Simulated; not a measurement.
# Bi2CdI2Se4, r2SCAN: a self-consistent calculation at fixed positions

Program: an electronic-structure code (development build), plane waves with its own PAW datasets. The cell is a crystal's, with a point defect. It was generated, and needn't be a real material.

## Input

Lengths are in Å, energies in eV and positions fractional. Keys for the starting density, mixing and convergence are left out.

```yaml
crystal:
  lattice:
    - [0.024919, 4.245483, -0.076559]
    - [6.807161, -2.082143, 0.031113]
    - [0.167018, 0.187065, -10.331401]
  atoms:
    - { symbol: Bi, position: [0.297514, 0.585453, 0.314899] }
    - { symbol: Bi, position: [0.757574, 0.454449, 0.668195] }
    - { symbol: Cd, position: [0.906261, 0.976769, 0.033561] }
    - { symbol: I, position: [0.316752, 0.716848, 0.945721] }
    - { symbol: I, position: [0.698846, 0.292572, 0.067004] }
    - { symbol: Se, position: [0.85484, 0.827556, 0.255983] }
    - { symbol: Se, position: [0.057131, 0.174572, 0.731963] }
    - { symbol: Se, position: [0.483993, 0.76886, 0.560202] }
    - { symbol: Se, position: [0.63644, 0.274763, 0.447559] }
kpoints:
  mp_grid: { grid: [5, 3, 2], shift: [0.0, 0.0, 0.5] }
magnetization:
  spin_polarized: true
scf:
  occupations: { method: fermi_dirac, width: 0.022 }
hamiltonian:
  pseudopotentials: { kind: paw }
  xc: r2scan
total_charge: 1
basis:
  ecutwfc: 500
```

## Result

- Free energy: -70066.1828 eV per cell, -7785.1314 eV per atom (its zero depends on the PAW datasets)
- Energy extrapolated to zero smearing: -70066.1779 eV per cell
- Valence electrons: 147
- k-points at the start of the run: 15
- Spin: collinear
- Total spin moment of the cell: about 3.0 μB

Electrons near each atom are the smooth valence density's integral over a sphere (radii in Å: Bi 1.40, Cd 1.40, I 1.40, Se 1.40). The spheres may overlap, only waves up to 11 Å⁻¹ are summed, and the values aren't ionic charges. The spin moments are the program's own, from other spheres that don't overlap.

| Atom | Electrons | Spin moment, μB |
|---|---|---|
| Bi 1 | 12.61 | -0.01 |
| Bi 2 | 12.63 | -0.01 |
| Cd 3 | 18.69 | 0.01 |
| I 4 | 15.04 | 0.14 |
| I 5 | 15.05 | 0.12 |
| Se 6 | 15.02 | 0.24 |
| Se 7 | 14.69 | 0.67 |
| Se 8 | 14.68 | 0.56 |
| Se 9 | 14.78 | 0.40 |

Long-wave Fourier components of the smooth valence density, as its integral over the cell times exp(-iG·r), in electrons:

| h k l | d, Å | Re | Im |
|---|---|---|---|
| 0 0 1 | 10.326 | 5.08 | -5.26 |
| 0 1 0 | 6.818 | 0.65 | 5.75 |
| 0 1 1 | 5.735 | 34.0 | 0.93 |
| 0 1 -1 | 5.646 | 5.94 | 5.97 |
| 0 0 2 | 5.163 | 15.7 | -13.2 |
| 0 1 2 | 4.150 | -0.17 | -6.19 |
| 0 1 -2 | 4.083 | 17.9 | 7.17 |
| 1 0 0 | 4.064 | 0.28 | 23.6 |
| 1 -1 0 | 4.039 | -1.01 | 16.4 |
| 1 0 1 | 3.834 | 33.6 | 1.92 |
| 1 -1 1 | 3.799 | 1.08 | 0.36 |
| 1 0 -1 | 3.732 | 11.6 | -2.37 |
| 1 -1 -1 | 3.724 | 11.1 | 8.83 |
| 0 0 3 | 3.442 | 32.0 | -5.56 |

This state isn't known to be the ground state.
